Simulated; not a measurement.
# EuSr15O16, r2SCAN +U: a self-consistent calculation at fixed positions

Program: an electronic-structure code (development build), plane waves with its own PAW datasets. The cell is a crystal's, with a point defect. It was generated, and needn't be a real material.

## Input

Lengths are in Å, energies in eV and positions fractional. Keys for the starting density, mixing and convergence are left out.

```yaml
crystal:
  lattice:
    - [-5.17424377, 5.17424377, 5.17424377]
    - [5.17424377, -5.17424377, 5.17424377]
    - [5.17424377, 5.17424377, -5.17424377]
  atoms:
    - { symbol: Eu, position: [0.0, 0.0, 0.0], spin: -6.0 }
    - { symbol: Sr, position: [0.0, 0.25, 0.75] }
    - { symbol: Sr, position: [0.0, 0.5, 0.5] }
    - { symbol: Sr, position: [0.0, 0.75, 0.25] }
    - { symbol: Sr, position: [0.25, 0.0, 0.75] }
    - { symbol: Sr, position: [0.25, 0.25, 0.5] }
    - { symbol: Sr, position: [0.25, 0.5, 0.25] }
    - { symbol: Sr, position: [0.25, 0.75, 0.0] }
    - { symbol: Sr, position: [0.5, 0.0, 0.5] }
    - { symbol: Sr, position: [0.5, 0.25, 0.25] }
    - { symbol: Sr, position: [0.5, 0.5, 0.0] }
    - { symbol: Sr, position: [0.5, 0.75, 0.75] }
    - { symbol: Sr, position: [0.75, 0.0, 0.25] }
    - { symbol: Sr, position: [0.75, 0.25, 0.0] }
    - { symbol: Sr, position: [0.75, 0.5, 0.75] }
    - { symbol: Sr, position: [0.75, 0.75, 0.5] }
    - { symbol: O, position: [0.5, 0.5, 0.5] }
    - { symbol: O, position: [0.5, 0.75, 0.25] }
    - { symbol: O, position: [0.5, 0.0, 0.0] }
    - { symbol: O, position: [0.5, 0.25, 0.75] }
    - { symbol: O, position: [0.75, 0.5, 0.25] }
    - { symbol: O, position: [0.75, 0.75, 0.0] }
    - { symbol: O, position: [0.75, 0.0, 0.75] }
    - { symbol: O, position: [0.75, 0.25, 0.5] }
    - { symbol: O, position: [0.0, 0.5, 0.0] }
    - { symbol: O, position: [0.0, 0.75, 0.75] }
    - { symbol: O, position: [0.0, 0.0, 0.5] }
    - { symbol: O, position: [0.0, 0.25, 0.25] }
    - { symbol: O, position: [0.25, 0.5, 0.75] }
    - { symbol: O, position: [0.25, 0.75, 0.5] }
    - { symbol: O, position: [0.25, 0.0, 0.25] }
    - { symbol: O, position: [0.25, 0.25, 0.0] }
kpoints:
  mp_grid: { grid: [3, 3, 3], shift: [0.0, 0.0, 0.0] }
magnetization:
  spin_polarized: true
scf:
  occupations: { method: fermi_dirac, width: 0.0146 }
  lower_state_search: "off"
hamiltonian:
  pseudopotentials: { kind: paw }
  xc: r2scan
  hubbard:
    projectors: all-electron-ortho-atomic
    sites: [{ species: Eu, l: f, u_eff: 5.57 }]
basis:
  ecutwfc: 500
```

## Result

- Free energy: -71257.6761 eV per cell, -2226.8024 eV per atom (its zero depends on the PAW datasets)
- Valence electrons: 263
- Spin: collinear

Electrons near each atom are the smooth valence density's integral over a sphere (radii in Å: Eu 1.40, Sr 1.40, O 0.95). The spheres may overlap, only waves up to 11 Å⁻¹ are summed, and the values aren't ionic charges. The spin moments are the program's own, from other spheres that don't overlap.

| Atom | Electrons | Spin moment, μB |
|---|---|---|
| Eu 1 | 14.92 | -6.81 |
| Sr 2 | 8.12 | 0.00 |
| Sr 3 | 8.12 | 0.00 |
| Sr 4 | 8.12 | 0.00 |
| Sr 5 | 8.12 | 0.00 |
| Sr 6 | 8.12 | 0.00 |
| Sr 7 | 8.12 | 0.00 |
| Sr 8 | 8.12 | 0.00 |
| Sr 9 | 8.12 | 0.00 |
| Sr 10 | 8.12 | 0.00 |
| Sr 11 | 8.12 | 0.00 |
| Sr 12 | 8.12 | 0.00 |
| Sr 13 | 8.12 | 0.00 |
| Sr 14 | 8.12 | 0.00 |
| Sr 15 | 8.12 | 0.00 |
| Sr 16 | 8.12 | 0.00 |
| O 17 | 5.66 | 0.00 |
| O 18 | 5.66 | 0.00 |
| O 19 | 5.66 | 0.00 |
| O 20 | 5.66 | 0.00 |
| O 21 | 5.66 | 0.00 |
| O 22 | 5.66 | 0.02 |
| O 23 | 5.66 | 0.02 |
| O 24 | 5.66 | 0.00 |
| O 25 | 5.66 | 0.00 |
| O 26 | 5.66 | 0.02 |
| O 27 | 5.66 | 0.00 |
| O 28 | 5.66 | 0.02 |
| O 29 | 5.66 | 0.00 |
| O 30 | 5.66 | 0.00 |
| O 31 | 5.66 | 0.02 |
| O 32 | 5.66 | 0.02 |

Eigenvalues of the Hubbard occupation matrices (spin up; spin down):

- Eu 1 4f: 0.00 0.00 0.00 0.00 0.00 0.00 0.00; 0.99 0.99 0.99 0.99 1.00 1.00 1.00

Long-wave Fourier components of the smooth valence density, as its integral over the cell times exp(-iG·r), in electrons:

| h k l | d, Å | Re | Im |
|---|---|---|---|
| 0 0 1 | 7.317 | 6.64 | 0.00 |
| 0 1 0 | 7.317 | 6.64 | 0.00 |
| 0 1 -1 | 7.317 | 6.64 | 0.00 |
| 1 0 0 | 7.317 | 6.64 | 0.00 |
| 1 0 -1 | 7.317 | 6.64 | 0.00 |
| 1 -1 0 | 7.317 | 6.64 | 0.00 |
| 1 1 -1 | 5.174 | 6.30 | 0.00 |
| 1 -1 1 | 5.174 | 6.30 | 0.00 |
| 1 -1 -1 | 5.174 | 6.30 | 0.00 |
| 0 1 1 | 4.225 | 6.00 | 0.00 |
| 0 1 -2 | 4.225 | 6.00 | 0.00 |
| 0 2 -1 | 4.225 | 6.00 | 0.00 |
| 1 0 1 | 4.225 | 6.00 | 0.00 |
| 1 0 -2 | 4.225 | 6.00 | 0.00 |

This state isn't known to be the ground state.
